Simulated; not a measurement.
# Na6Sb4Rb2, PBEsol: a self-consistent calculation at fixed positions

Program: an electronic-structure code (development build), plane waves with its own PAW datasets. The cell is a known structure type with other elements put in, at an estimated volume. It was generated, and needn't be a real material.

## Input

Lengths are in Å, energies in eV and positions fractional. Keys for the starting density, mixing and convergence are left out.

```yaml
crystal:
  lattice:
    - [0.0, 4.53467, 0.0]
    - [8.61656, -2.267335, 0.0]
    - [3.522978, 0.0, -8.283526]
  atoms:
    - { symbol: Na, position: [0.6925, 0.385, 0.542] }
    - { symbol: Na, position: [0.3075, 0.615, 0.458] }
    - { symbol: Sb, position: [0.5204, 0.0408, 0.7735] }
    - { symbol: Sb, position: [0.4796, 0.9592, 0.2265] }
    - { symbol: Sb, position: [0.2018, 0.4036, 0.2991] }
    - { symbol: Sb, position: [0.7982, 0.5964, 0.7009] }
    - { symbol: Na, position: [0.0622, 0.1244, 0.5922] }
    - { symbol: Na, position: [0.9378, 0.8756, 0.4078] }
    - { symbol: Rb, position: [0.1347, 0.2694, 0.9535] }
    - { symbol: Rb, position: [0.8653, 0.7306, 0.0465] }
    - { symbol: Na, position: [0.5878, 0.1756, 0.3745] }
    - { symbol: Na, position: [0.4122, 0.8244, 0.6255] }
kpoints:
  mp_grid: { grid: [4, 3, 2], shift: [0.5, 0.0, 0.5] }
magnetization:
  spin_polarized: false
scf:
  occupations: { method: methfessel_paxton, width: 0.067 }
  lower_state_search: "off"
hamiltonian:
  pseudopotentials: { kind: paw }
  xc: pbesol
basis:
  ecutwfc: 420
```

## Result

- Free energy: -40920.4796 eV per cell, -3410.0400 eV per atom (its zero depends on the PAW datasets)
- Energy extrapolated to zero smearing: -40920.4790 eV per cell
- Valence electrons: 132
- k-points at the start of the run: 12
- Spin: not polarised

Electrons near each atom are the smooth valence density's integral over a sphere (radii in Å: Na 1.40, Sb 1.40, Rb 1.40). The spheres may overlap, only waves up to 11 Å⁻¹ are summed, and the values aren't ionic charges.

| Atom | Electrons |
|---|---|
| Na 1 | 8.52 |
| Na 2 | 8.52 |
| Sb 3 | 13.18 |
| Sb 4 | 13.18 |
| Sb 5 | 13.19 |
| Sb 6 | 13.19 |
| Na 7 | 8.59 |
| Na 8 | 8.59 |
| Rb 9 | 7.48 |
| Rb 10 | 7.48 |
| Na 11 | 8.54 |
| Na 12 | 8.54 |

Long-wave Fourier components of the smooth valence density, as its integral over the cell times exp(-iG·r), in electrons:

| h k l | d, Å | Re | Im |
|---|---|---|---|
| 0 0 1 | 8.284 | -31.7 | 0.00 |
| 0 1 0 | 7.929 | 8.98 | 0.00 |
| 0 1 1 | 7.340 | 0.95 | 0.00 |
| 0 1 -1 | 4.857 | 9.71 | 0.00 |
| 0 1 2 | 4.456 | 1.84 | 0.00 |
| 1 0 0 | 4.360 | -12.2 | 0.00 |
| 1 -1 0 | 4.360 | -12.2 | 0.00 |
| 0 2 1 | 4.289 | 20.3 | 0.00 |
| 0 0 2 | 4.142 | -11.4 | 0.00 |
| 1 0 1 | 4.042 | -11.0 | 0.00 |
| 1 -1 -1 | 4.042 | -11.0 | 0.00 |
| 0 2 0 | 3.965 | 8.93 | 0.00 |
| 1 0 -1 | 3.698 | 18.7 | 0.00 |
| 1 -1 1 | 3.698 | 18.7 | 0.00 |

This state isn't known to be the ground state.
